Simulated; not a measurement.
# CoPb2, PBE0: a self-consistent calculation at fixed positions

Program: an electronic-structure code (development build), plane waves with its own PAW datasets. The cell is a known structure type with other elements put in, then strained and with its atoms displaced. It was generated, and needn't be a real material.

## Input

Lengths are in Å, energies in eV and positions fractional. Keys for the starting density, mixing and convergence are left out.

```yaml
crystal:
  lattice:
    - [3.616236, 0.000386, 0.021932]
    - [-1.807784, 3.340802, -0.058613]
    - [-1.772487, 1.024367, 5.907451]
  atoms:
    - { symbol: Co, position: [0.018668, 0.015312, 0.031484] }
    - { symbol: Pb, position: [0.645653, 0.44337, 0.756456] }
    - { symbol: Pb, position: [0.343736, 0.558629, 0.187094] }
kpoints:
  mp_grid: { grid: [4, 4, 2], shift: [0, 0, 0] }
magnetization:
  spin_polarized: false
scf:
  occupations: { method: fermi_dirac }
hamiltonian:
  pseudopotentials: { kind: paw }
  xc: pbe0
basis:
  ecutwfc: 420
```

## Result

The hybrid ran on the mesh above. Its free energy and density were then corrected to a 6×5×3 mesh, by adding the change that a PBE run showed between the two meshes.

- Free energy: -28935.1284 eV per cell, -9645.0428 eV per atom (its zero depends on the PAW datasets)
- Valence electrons: 45
- k-points at the start of the run: 20
- Spin: not polarised

Electrons near each atom are the smooth valence density's integral over a sphere (radii in Å: Co 1.39, Pb 1.40). The spheres may overlap, only waves up to 11 Å⁻¹ are summed, and the values aren't ionic charges.

| Atom | Electrons |
|---|---|
| Co 1 | 17.37 |
| Pb 2 | 12.06 |
| Pb 3 | 12.41 |

Long-wave Fourier components of the smooth valence density, as its integral over the cell times exp(-iG·r), in electrons:

| h k l | d, Å | Re | Im |
|---|---|---|---|
| 0 0 1 | 5.932 | 20.3 | -2.22 |
| 0 1 0 | 3.300 | -1.97 | -1.20 |
| 1 0 0 | 3.129 | 3.86 | -1.84 |
| 1 -1 -1 | 3.117 | -0.83 | 4.19 |
| 0 1 1 | 3.097 | 14.6 | -3.44 |
| 1 -1 0 | 3.018 | 16.6 | -0.10 |
| 1 0 -1 | 2.998 | 22.6 | -0.41 |
| 0 0 2 | 2.966 | -0.92 | -9.58 |
| 0 1 -1 | 2.709 | 4.78 | 2.55 |
| 1 0 1 | 2.583 | -0.22 | -6.08 |
| 1 -1 -2 | 2.557 | 3.21 | 6.76 |
| 0 1 2 | 2.401 | 20.4 | -1.35 |
| 1 -1 1 | 2.401 | 21.9 | 0.06 |
| 1 0 -2 | 2.376 | 19.9 | -0.08 |

This state isn't known to be the ground state.
